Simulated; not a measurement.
# Ge2Zr2Se2P, a composed functional: a self-consistent calculation at fixed positions

Program: an electronic-structure code (development build), plane waves with its own PAW datasets. The cell is a crystal's, with a point defect. It was generated, and needn't be a real material.

## Input

Lengths are in Å, energies in eV and positions fractional. Keys for the starting density, mixing and convergence are left out.

```yaml
crystal:
  lattice:
    - [3.841035, 0.019688, 0.001887]
    - [0.019688, 3.886725, -0.000998]
    - [0.004214, -0.002228, 8.744746]
  atoms:
    - { symbol: Ge, position: [0.019307, 0.007267, 0.972602] }
    - { symbol: Ge, position: [0.525038, 0.492765, 0.991998] }
    - { symbol: Zr, position: [0.023794, 0.557284, 0.255561] }
    - { symbol: Zr, position: [0.469859, 0.001245, 0.727777] }
    - { symbol: Se, position: [0.011428, 0.508008, 0.631451] }
    - { symbol: Se, position: [0.447339, 0.053007, 0.388842] }
    - { symbol: P, position: [0.568, 0.946834, 0.088176] }
kpoints:
  mp_grid: { grid: [3, 3, 1], shift: [0, 0, 0] }
magnetization:
  spin_polarized: false
scf:
  occupations: { method: fermi_dirac }
hamiltonian:
  pseudopotentials: { kind: paw }
  xc: { preset: r2scan0, exx: 0.274 }
basis:
  ecutwfc: 500
```

## Result

The hybrid ran on the mesh above. Its free energy and density were then corrected to a 5×5×2 mesh, by adding the change that an r2SCAN run showed between the two meshes.

- Free energy: -28705.8174 eV per cell, -4100.8311 eV per atom (its zero depends on the PAW datasets)
- Valence electrons: 89
- k-points at the start of the run: 5
- Spin: not polarised

Electrons near each atom are the smooth valence density's integral over a sphere (radii in Å: Ge 1.40, Zr 1.40, Se 1.40, P 1.39). The spheres may overlap, only waves up to 11 Å⁻¹ are summed, and the values aren't ionic charges.

| Atom | Electrons |
|---|---|
| Ge 1 | 13.66 |
| Ge 2 | 13.76 |
| Zr 3 | 9.81 |
| Zr 4 | 9.84 |
| Se 5 | 15.16 |
| Se 6 | 15.15 |
| P 7 | 5.83 |

Long-wave Fourier components of the smooth valence density, as its integral over the cell times exp(-iG·r), in electrons:

| h k l | d, Å | Re | Im |
|---|---|---|---|
| 0 0 1 | 8.745 | 6.27 | 1.94 |
| 0 0 2 | 4.372 | 8.90 | 0.44 |
| 0 1 0 | 3.887 | 2.38 | -0.97 |
| 1 0 0 | 3.841 | -1.63 | -6.05 |
| 0 1 -1 | 3.552 | 0.39 | 5.04 |
| 0 1 1 | 3.551 | 0.58 | -0.54 |
| 1 0 1 | 3.518 | -1.57 | 10.0 |
| 1 0 -1 | 3.515 | 0.29 | -0.04 |
| 0 0 3 | 2.915 | 34.0 | 2.10 |
| 0 1 -2 | 2.906 | -1.98 | -22.8 |
| 0 1 2 | 2.904 | 7.23 | 16.4 |
| 1 0 2 | 2.887 | -0.67 | -13.0 |
| 1 0 -2 | 2.884 | -7.27 | 17.2 |
| 1 1 0 | 2.746 | -13.4 | 0.48 |

This state isn't known to be the ground state.
